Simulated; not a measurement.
# Ni2Mn2Al2O8, PBE: a self-consistent calculation at fixed positions

Program: an electronic-structure code (development build), plane waves with its own PAW datasets. The cell is a known structure type with other elements put in, then strained and with its atoms displaced. It was generated, and needn't be a real material.

## Input

Lengths are in Å, energies in eV and positions fractional. Keys for the starting density, mixing and convergence are left out.

```yaml
crystal:
  lattice:
    - [2.809203, 4.412305, -0.049553]
    - [2.784672, -4.396186, 0.037808]
    - [0.013009, 0.063584, -6.387165]
  atoms:
    - { symbol: Ni, position: [0.355418, 0.72127, 0.264101] }
    - { symbol: Ni, position: [0.682547, 0.321729, 0.753919] }
    - { symbol: Mn, position: [0.94817, 0.026593, 0.482973] }
    - { symbol: Mn, position: [0.013779, 0.043913, 0.005005] }
    - { symbol: Al, position: [0.62061, 0.359452, 0.297128] }
    - { symbol: Al, position: [0.357216, 0.645094, 0.749342] }
    - { symbol: O, position: [0.720715, 0.74987, 0.739266] }
    - { symbol: O, position: [0.258961, 0.223159, 0.229695] }
    - { symbol: O, position: [0.769536, 0.701433, 0.248017] }
    - { symbol: O, position: [0.220588, 0.251326, 0.728558] }
    - { symbol: O, position: [0.215539, 0.74708, 0.549407] }
    - { symbol: O, position: [0.79156, 0.28366, 0.043626] }
    - { symbol: O, position: [0.739398, 0.227016, 0.462407] }
    - { symbol: O, position: [0.225665, 0.804133, 0.975516] }
kpoints:
  mp_grid: { grid: [4, 4, 3], shift: [0.0, 0.0, 0.0] }
magnetization:
  spin_polarized: false
scf:
  occupations: { method: gaussian, width: 0.0114 }
  lower_state_search: "off"
hamiltonian:
  pseudopotentials: { kind: paw }
  xc: pbe
basis:
  ecutwfc: 420
```

## Result

- Free energy: -25087.5443 eV per cell, -1791.9675 eV per atom (its zero depends on the PAW datasets)
- Energy extrapolated to zero smearing: -25087.5436 eV per cell
- Valence electrons: 120
- k-points at the start of the run: 26
- Spin: not polarised

Electrons near each atom are the smooth valence density's integral over a sphere (radii in Å: Ni 1.38, Mn 1.40, Al 1.40, O 0.95). The spheres may overlap, only waves up to 11 Å⁻¹ are summed, and the values aren't ionic charges.

| Atom | Electrons |
|---|---|
| Ni 1 | 17.30 |
| Ni 2 | 17.43 |
| Mn 3 | 14.62 |
| Mn 4 | 14.61 |
| Al 5 | 5.27 |
| Al 6 | 4.12 |
| O 7 | 5.66 |
| O 8 | 5.69 |
| O 9 | 5.71 |
| O 10 | 5.62 |
| O 11 | 5.69 |
| O 12 | 5.60 |
| O 13 | 5.89 |
| O 14 | 5.60 |

Long-wave Fourier components of the smooth valence density, as its integral over the cell times exp(-iG·r), in electrons:

| h k l | d, Å | Re | Im |
|---|---|---|---|
| 0 0 1 | 6.386 | -1.79 | -1.97 |
| 1 0 0 | 4.734 | 9.70 | 4.67 |
| 0 1 0 | 4.710 | 13.5 | -4.32 |
| 1 -1 0 | 4.404 | 1.95 | 3.43 |
| 1 0 1 | 3.829 | -16.0 | -2.77 |
| 0 1 -1 | 3.804 | -21.0 | 1.39 |
| 1 0 -1 | 3.778 | 21.3 | -5.47 |
| 0 1 1 | 3.777 | 21.3 | -7.31 |
| 1 -1 1 | 3.659 | 18.9 | -6.71 |
| 1 -1 -1 | 3.592 | -15.0 | -5.62 |
| 0 0 2 | 3.193 | -9.56 | 0.20 |
| 1 1 0 | 2.797 | 43.4 | -12.0 |
| 1 0 2 | 2.665 | 31.3 | -1.29 |
| 0 1 -2 | 2.652 | 29.8 | -6.95 |

This state isn't known to be the ground state.
